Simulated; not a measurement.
# HfNV3, a composed functional: a self-consistent calculation at fixed positions

Program: an electronic-structure code (development build), plane waves with its own PAW datasets. The cell is a known structure type with other elements put in, at an estimated volume. It was generated, and needn't be a real material.

## Input

Lengths are in Å, energies in eV and positions fractional. Keys for the starting density, mixing and convergence are left out.

```yaml
crystal:
  lattice:
    - [4.02843852, 0.0, 0.0]
    - [0.0, 4.02843852, 0.0]
    - [0.0, 0.0, 4.02843852]
  atoms:
    - { symbol: Hf, position: [0.0, 0.0, 0.0] }
    - { symbol: "N", position: [0.5, 0.5, 0.5] }
    - { symbol: V, position: [0.0, 0.5, 0.5] }
    - { symbol: V, position: [0.5, 0.0, 0.5] }
    - { symbol: V, position: [0.5, 0.5, 0.0] }
kpoints:
  mp_grid: { grid: [5, 5, 5], shift: [0.5, 0.5, 0.5] }
magnetization:
  spin_polarized: false
scf:
  occupations: { method: fermi_dirac }
  lower_state_search: "off"
hamiltonian:
  pseudopotentials: { kind: paw }
  xc: { exchange: r2scan, correlation: pbe }
basis:
  ecutwfc: 500
```

## Result

- Free energy: -24868.6418 eV per cell, -4973.7284 eV per atom (its zero depends on the PAW datasets)
- Energy extrapolated to zero smearing: -24868.5669 eV per cell
- Valence electrons: 70
- k-points at the start of the run: 10
- Spin: not polarised

Electrons near each atom are the smooth valence density's integral over a sphere (radii in Å: Hf 1.40, N 1.02, V 1.40). The spheres may overlap, only waves up to 11 Å⁻¹ are summed, and the values aren't ionic charges.

| Atom | Electrons |
|---|---|
| Hf 1 | 24.20 |
| N 2 | 5.18 |
| V 3 | 12.64 |
| V 4 | 12.64 |
| V 5 | 12.64 |

Long-wave Fourier components of the smooth valence density, as its integral over the cell times exp(-iG·r), in electrons:

| h k l | d, Å | Re | Im |
|---|---|---|---|
| 0 0 1 | 4.028 | 6.53 | 0.00 |
| 0 1 0 | 4.028 | 6.53 | 0.00 |
| 1 0 0 | 4.028 | 6.53 | 0.00 |
| 0 1 1 | 2.849 | 12.0 | 0.00 |
| 0 1 -1 | 2.849 | 12.0 | 0.00 |
| 1 0 1 | 2.849 | 12.0 | 0.00 |
| 1 0 -1 | 2.849 | 12.0 | 0.00 |
| 1 1 0 | 2.849 | 12.0 | 0.00 |
| 1 -1 0 | 2.849 | 12.0 | 0.00 |
| 1 1 1 | 2.326 | 31.5 | 0.00 |
| 1 1 -1 | 2.326 | 31.5 | 0.00 |
| 1 -1 1 | 2.326 | 31.5 | 0.00 |
| 1 -1 -1 | 2.326 | 31.5 | 0.00 |
| 0 0 2 | 2.014 | 31.5 | 0.00 |

This state isn't known to be the ground state.
